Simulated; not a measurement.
# O4BrGdSe2, r2SCAN: a self-consistent calculation at fixed positions

Program: an electronic-structure code (development build), plane waves with its own PAW datasets. The cell is a known structure type with other elements put in, at an estimated volume. It was generated, and needn't be a real material.

## Input

Lengths are in Å, energies in eV and positions fractional. Keys for the starting density, mixing and convergence are left out.

```yaml
crystal:
  lattice:
    - [3.785831, 0.0, 0.0]
    - [0.0, 3.785831, 0.0]
    - [0.0, 0.0, 8.913097]
  atoms:
    - { symbol: O, position: [0.5, 0.0, 0.847] }
    - { symbol: O, position: [0.0, 0.5, 0.847] }
    - { symbol: O, position: [0.5, 0.0, 0.153] }
    - { symbol: O, position: [0.0, 0.5, 0.153] }
    - { symbol: Br, position: [0.0, 0.0, 0.5] }
    - { symbol: Gd, position: [0.0, 0.0, 0.0] }
    - { symbol: Se, position: [0.5, 0.5, 0.7265] }
    - { symbol: Se, position: [0.5, 0.5, 0.2735] }
kpoints:
  mp_grid: { grid: [5, 5, 2], shift: [0.0, 0.0, 0.0] }
magnetization:
  spin_polarized: false
scf:
  occupations: { method: cold, width: 0.0162 }
hamiltonian:
  pseudopotentials: { kind: paw }
  xc: r2scan
basis:
  ecutwfc: 500
```

## Result

- Free energy: -25359.2653 eV per cell, -3169.9082 eV per atom (its zero depends on the PAW datasets)
- Energy extrapolated to zero smearing: -25359.2650 eV per cell
- Valence electrons: 81
- k-points at the start of the run: 26 (the crystal's symmetry wasn't imposed)
- Spin: not polarised

Electrons near each atom are the smooth valence density's integral over a sphere (radii in Å: O 0.95, Br 1.40, Gd 1.40, Se 1.40). The spheres may overlap, only waves up to 11 Å⁻¹ are summed, and the values aren't ionic charges.

| Atom | Electrons |
|---|---|
| O 1 | 5.60 |
| O 2 | 5.60 |
| O 3 | 5.60 |
| O 4 | 5.60 |
| Br 5 | 5.97 |
| Gd 6 | 16.00 |
| Se 7 | 14.62 |
| Se 8 | 14.62 |

Long-wave Fourier components of the smooth valence density, as its integral over the cell times exp(-iG·r), in electrons:

| h k l | d, Å | Re | Im |
|---|---|---|---|
| 0 0 1 | 8.913 | 19.1 | 0.00 |
| 0 0 2 | 4.457 | -13.6 | 0.00 |
| 0 1 0 | 3.786 | -7.58 | 0.00 |
| 1 0 0 | 3.786 | -7.58 | 0.00 |
| 0 1 1 | 3.485 | 11.7 | 0.00 |
| 0 1 -1 | 3.485 | 11.6 | 0.00 |
| 1 0 1 | 3.485 | 11.6 | 0.00 |
| 1 0 -1 | 3.485 | 11.6 | 0.00 |
| 0 0 3 | 2.971 | -0.59 | 0.00 |
| 0 1 2 | 2.885 | 32.7 | 0.00 |
| 0 1 -2 | 2.885 | 32.7 | 0.00 |
| 1 0 2 | 2.885 | 32.7 | 0.00 |
| 1 0 -2 | 2.885 | 32.7 | 0.00 |
| 1 1 0 | 2.677 | 15.2 | 0.00 |

This state isn't known to be the ground state.
